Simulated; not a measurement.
# OBiCa3, PBE: a self-consistent calculation at fixed positions

Program: an electronic-structure code (development build), plane waves with its own PAW datasets. The cell is a crystal's, with a point defect. It was generated, and needn't be a real material.

## Input

Lengths are in Å, energies in eV and positions fractional. Keys for the starting density, mixing and convergence are left out.

```yaml
crystal:
  lattice:
    - [4.834611, 0.02618, 0.068389]
    - [0.02618, 4.854399, 0.042763]
    - [0.068389, 0.042763, 4.753115]
  atoms:
    - { symbol: O, position: [0.487937, 0.504774, 0.49916] }
    - { symbol: Bi, position: [0.006604, 0.00805, 0.018974] }
    - { symbol: Ca, position: [0.014613, 0.516622, 0.512261] }
    - { symbol: Ca, position: [0.473713, 0.97298, 0.510255] }
    - { symbol: Ca, position: [0.508443, 0.501302, 0.992318] }
kpoints:
  mp_grid: { grid: [4, 4, 4], shift: [0.0, 0.0, 0.5] }
magnetization:
  spin_polarized: false
scf:
  occupations: { method: gaussian, width: 0.0244 }
hamiltonian:
  pseudopotentials: { kind: paw }
  xc: pbe
basis:
  ecutwfc: 420
```

## Result

- Free energy: -18419.4937 eV per cell, -3683.8987 eV per atom (its zero depends on the PAW datasets)
- Energy extrapolated to zero smearing: -18419.4930 eV per cell
- Valence electrons: 51
- k-points at the start of the run: 32
- Spin: not polarised

Electrons near each atom are the smooth valence density's integral over a sphere (radii in Å: O 0.95, Bi 1.40, Ca 1.40). The spheres may overlap, only waves up to 11 Å⁻¹ are summed, and the values aren't ionic charges.

| Atom | Electrons |
|---|---|
| O 1 | 5.66 |
| Bi 2 | 13.01 |
| Ca 3 | 8.59 |
| Ca 4 | 8.59 |
| Ca 5 | 8.58 |

Long-wave Fourier components of the smooth valence density, as its integral over the cell times exp(-iG·r), in electrons:

| h k l | d, Å | Re | Im |
|---|---|---|---|
| 0 1 0 | 4.854 | -1.59 | 1.75 |
| 1 0 0 | 4.833 | -1.42 | -2.46 |
| 0 0 1 | 4.751 | -1.59 | 0.04 |
| 1 1 0 | 3.443 | 8.15 | -1.83 |
| 1 0 1 | 3.437 | 7.64 | 0.67 |
| 0 1 1 | 3.425 | 7.50 | -3.69 |
| 1 -1 0 | 3.407 | 7.65 | 0.28 |
| 0 1 -1 | 3.366 | 7.75 | -0.82 |
| 1 0 -1 | 3.341 | 7.39 | 3.14 |
| 1 1 1 | 2.832 | 18.5 | -1.85 |
| 1 -1 1 | 2.779 | 18.6 | -1.96 |
| 1 -1 -1 | 2.759 | 18.4 | 0.75 |
| 1 1 -1 | 2.745 | 17.9 | 0.86 |
| 0 2 0 | 2.427 | 23.3 | -0.34 |

This state isn't known to be the ground state.
